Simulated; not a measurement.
# Ag4Be8, a composed functional: a self-consistent calculation at fixed positions

Program: an electronic-structure code (development build), plane waves with its own PAW datasets. The cell is a slab in vacuum. It was generated, and needn't be a real material.

## Input

Lengths are in Å, energies in eV and positions fractional. Keys for the starting density, mixing and convergence are left out.

```yaml
crystal:
  lattice:
    - [4.373142, 0.0, 0.0]
    - [2.162124, -3.78416, 0.0]
    - [0.0, 0.0, 22.79068597]
  atoms:
    - { symbol: Ag, position: [0.162807, 0.174089, 0.43576119] }
    - { symbol: Ag, position: [0.521329, 0.523601, 0.58473369] }
    - { symbol: Ag, position: [0.528661, 0.538484, 0.4730787] }
    - { symbol: Ag, position: [0.824087, 0.867695, 0.62704063] }
    - { symbol: Be, position: [0.691434, 0.702251, 0.37581909] }
    - { symbol: Be, position: [0.025536, 0.985041, 0.53808085] }
    - { symbol: Be, position: [0.842326, 0.889678, 0.44482912] }
    - { symbol: Be, position: [0.184705, 0.196727, 0.60866673] }
    - { symbol: Be, position: [0.199559, 0.673482, 0.37295938] }
    - { symbol: Be, position: [0.503081, 0.047271, 0.53392696] }
    - { symbol: Be, position: [0.717667, 0.151579, 0.37828127] }
    - { symbol: Be, position: [0.033475, 0.49645, 0.53231143] }
kpoints:
  mp_grid: { grid: [5, 5, 1], shift: [0.0, 0.5, 0.0] }
magnetization:
  spin_polarized: false
scf:
  occupations: { method: fermi_dirac }
  lower_state_search: "off"
hamiltonian:
  pseudopotentials: { kind: paw }
  xc: { exchange: r2scan, correlation: pbe }
efield:
  axis: 3
  dipole_correction: true
basis:
  ecutwfc: 500
```

## Result

- Free energy: -31154.7359 eV per cell, -2596.2280 eV per atom (its zero depends on the PAW datasets)
- Energy extrapolated to zero smearing: -31154.6705 eV per cell
- Valence electrons: 92
- k-points at the start of the run: 13
- Spin: not polarised

Electrons near each atom are the smooth valence density's integral over a sphere (radii in Å: Ag 1.40, Be 1.31). The spheres may overlap, only waves up to 11 Å⁻¹ are summed, and the values aren't ionic charges.

| Atom | Electrons |
|---|---|
| Ag 1 | 18.50 |
| Ag 2 | 18.51 |
| Ag 3 | 18.53 |
| Ag 4 | 18.25 |
| Be 5 | 2.08 |
| Be 6 | 2.43 |
| Be 7 | 2.48 |
| Be 8 | 2.06 |
| Be 9 | 1.97 |
| Be 10 | 2.43 |
| Be 11 | 2.25 |
| Be 12 | 2.41 |

Long-wave Fourier components of the smooth valence density, as its integral over the cell times exp(-iG·r), in electrons:

| h k l | d, Å | Re | Im |
|---|---|---|---|
| 0 0 1 | 22.791 | -78.6 | 10.2 |
| 0 0 2 | 11.395 | 45.3 | -12.6 |
| 0 0 3 | 7.597 | -8.82 | 4.13 |
| 0 0 4 | 5.698 | -15.9 | 11.4 |
| 0 0 5 | 4.558 | 23.1 | -26.2 |
| 0 0 6 | 3.798 | -17.3 | 33.1 |
| 1 0 0 | 3.797 | -13.1 | 5.69 |
| 0 1 0 | 3.784 | -10.2 | 3.88 |
| 1 1 0 | 3.776 | 13.4 | -7.35 |
| 1 0 1 | 3.745 | 0.34 | -5.12 |
| 1 0 -1 | 3.745 | 26.5 | 0.42 |
| 0 1 1 | 3.733 | -0.20 | -1.51 |
| 0 1 -1 | 3.733 | 23.2 | -0.93 |
| 1 1 1 | 3.725 | -25.6 | 13.0 |

This state isn't known to be the ground state.
